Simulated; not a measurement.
# La2Ag2, r2SCAN: a self-consistent calculation at fixed positions

Program: an electronic-structure code (development build), plane waves with its own PAW datasets. The cell is a known structure type with other elements put in, at an estimated volume. It was generated, and needn't be a real material.

## Input

Lengths are in Å, energies in eV and positions fractional. Keys for the starting density, mixing and convergence are left out.

```yaml
crystal:
  lattice:
    - [3.466535, 0.0, 0.0]
    - [-1.733268, 3.002123, 0.0]
    - [-1.733268, 1.000708, 10.44037]
  atoms:
    - { symbol: La, position: [0.37457, 0.62543, 0.12371] }
    - { symbol: La, position: [0.62543, 0.37457, 0.87629] }
    - { symbol: Ag, position: [0.8782, 0.1218, 0.6346] }
    - { symbol: Ag, position: [0.1218, 0.8782, 0.3654] }
kpoints:
  mp_grid: { grid: [6, 6, 2], shift: [0.0, 0.0, 0.5] }
magnetization:
  spin_polarized: false
scf:
  occupations: { method: fermi_dirac }
  lower_state_search: "off"
hamiltonian:
  pseudopotentials: { kind: paw }
  xc: r2scan
basis:
  ecutwfc: 500
```

## Result

- Free energy: -27736.2841 eV per cell, -6934.0710 eV per atom (its zero depends on the PAW datasets)
- Energy extrapolated to zero smearing: -27736.2424 eV per cell
- Valence electrons: 60
- k-points at the start of the run: 21
- Spin: not polarised

Electrons near each atom are the smooth valence density's integral over a sphere (radii in Å: La 1.40, Ag 1.40). The spheres may overlap, only waves up to 11 Å⁻¹ are summed, and the values aren't ionic charges.

| Atom | Electrons |
|---|---|
| La 1 | 8.44 |
| La 2 | 8.44 |
| Ag 3 | 17.92 |
| Ag 4 | 17.92 |

Long-wave Fourier components of the smooth valence density, as its integral over the cell times exp(-iG·r), in electrons:

| h k l | d, Å | Re | Im |
|---|---|---|---|
| 0 0 1 | 10.440 | -10.0 | 0.00 |
| 0 0 2 | 5.220 | -3.68 | 0.00 |
| 0 0 3 | 3.480 | 16.2 | 0.00 |
| 1 0 0 | 2.988 | 12.7 | 0.00 |
| 0 1 0 | 2.988 | 12.7 | 0.00 |
| 1 -1 -1 | 2.988 | 12.7 | 0.00 |
| 0 1 1 | 2.948 | 1.03 | 0.00 |
| 1 0 -1 | 2.948 | 1.03 | 0.00 |
| 1 -1 0 | 2.948 | 1.03 | 0.00 |
| 1 0 1 | 2.803 | -30.8 | 0.00 |
| 1 -1 -2 | 2.803 | -30.8 | 0.00 |
| 0 1 -1 | 2.803 | -30.8 | 0.00 |
| 1 0 -2 | 2.707 | -13.6 | 0.00 |
| 0 1 2 | 2.707 | -13.6 | 0.00 |

This state isn't known to be the ground state.
